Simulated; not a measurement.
# Ir3GaSi2, PBEsol: a self-consistent calculation at fixed positions

Program: an electronic-structure code (development build), plane waves with its own PAW datasets. The cell is a known structure type with other elements put in, at an estimated volume. It was generated, and needn't be a real material.

## Input

Lengths are in Å, energies in eV and positions fractional. Keys for the starting density, mixing and convergence are left out.

```yaml
crystal:
  lattice:
    - [2.851205, 4.938432, 0.0]
    - [-2.851205, 4.938432, 0.0]
    - [0.0, 0.0, 3.378538]
  atoms:
    - { symbol: Ir, position: [0.5, 0.5, 0.5] }
    - { symbol: Ir, position: [0.5, 0.0, 0.5] }
    - { symbol: Ir, position: [0.0, 0.5, 0.5] }
    - { symbol: Ga, position: [0.0, 0.0, 0.0] }
    - { symbol: Si, position: [0.3333, 0.3334, 0.0] }
    - { symbol: Si, position: [0.6666, 0.6667, 0.0] }
kpoints:
  mp_grid: { grid: [4, 4, 5], shift: [0.0, 0.0, 0.0] }
magnetization:
  spin_polarized: false
scf:
  occupations: { method: fermi_dirac }
  lower_state_search: "off"
hamiltonian:
  pseudopotentials: { kind: paw }
  xc: pbesol
basis:
  ecutwfc: 420
```

## Result

- Free energy: -40383.6522 eV per cell, -6730.6087 eV per atom (its zero depends on the PAW datasets)
- Energy extrapolated to zero smearing: -40383.5962 eV per cell
- Valence electrons: 72
- k-points at the start of the run: 21
- Spin: not polarised

Electrons near each atom are the smooth valence density's integral over a sphere (radii in Å: Ir 1.40, Ga 1.40, Si 1.40). The spheres may overlap, only waves up to 11 Å⁻¹ are summed, and the values aren't ionic charges.

| Atom | Electrons |
|---|---|
| Ir 1 | 16.31 |
| Ir 2 | 16.30 |
| Ir 3 | 16.30 |
| Ga 4 | 11.55 |
| Si 5 | 4.43 |
| Si 6 | 4.43 |

Long-wave Fourier components of the smooth valence density, as its integral over the cell times exp(-iG·r), in electrons:

| h k l | d, Å | Re | Im |
|---|---|---|---|
| 1 1 0 | 4.938 | -5.17 | 0.00 |
| 0 1 0 | 4.938 | -5.17 | 0.00 |
| 1 0 0 | 4.938 | -5.17 | 0.00 |
| 0 0 1 | 3.378 | -20.8 | 0.00 |
| 1 2 0 | 2.851 | 1.02 | 0.00 |
| 2 1 0 | 2.851 | 1.02 | 0.00 |
| 1 -1 0 | 2.851 | 1.02 | 0.00 |
| 1 1 1 | 2.788 | 17.0 | 0.00 |
| 1 1 -1 | 2.788 | 17.0 | 0.00 |
| 0 1 1 | 2.788 | 17.0 | 0.00 |
| 0 1 -1 | 2.788 | 17.0 | 0.00 |
| 1 0 1 | 2.788 | 17.0 | 0.00 |
| 1 0 -1 | 2.788 | 17.0 | 0.00 |
| 2 2 0 | 2.469 | 31.4 | 0.00 |

This state isn't known to be the ground state.
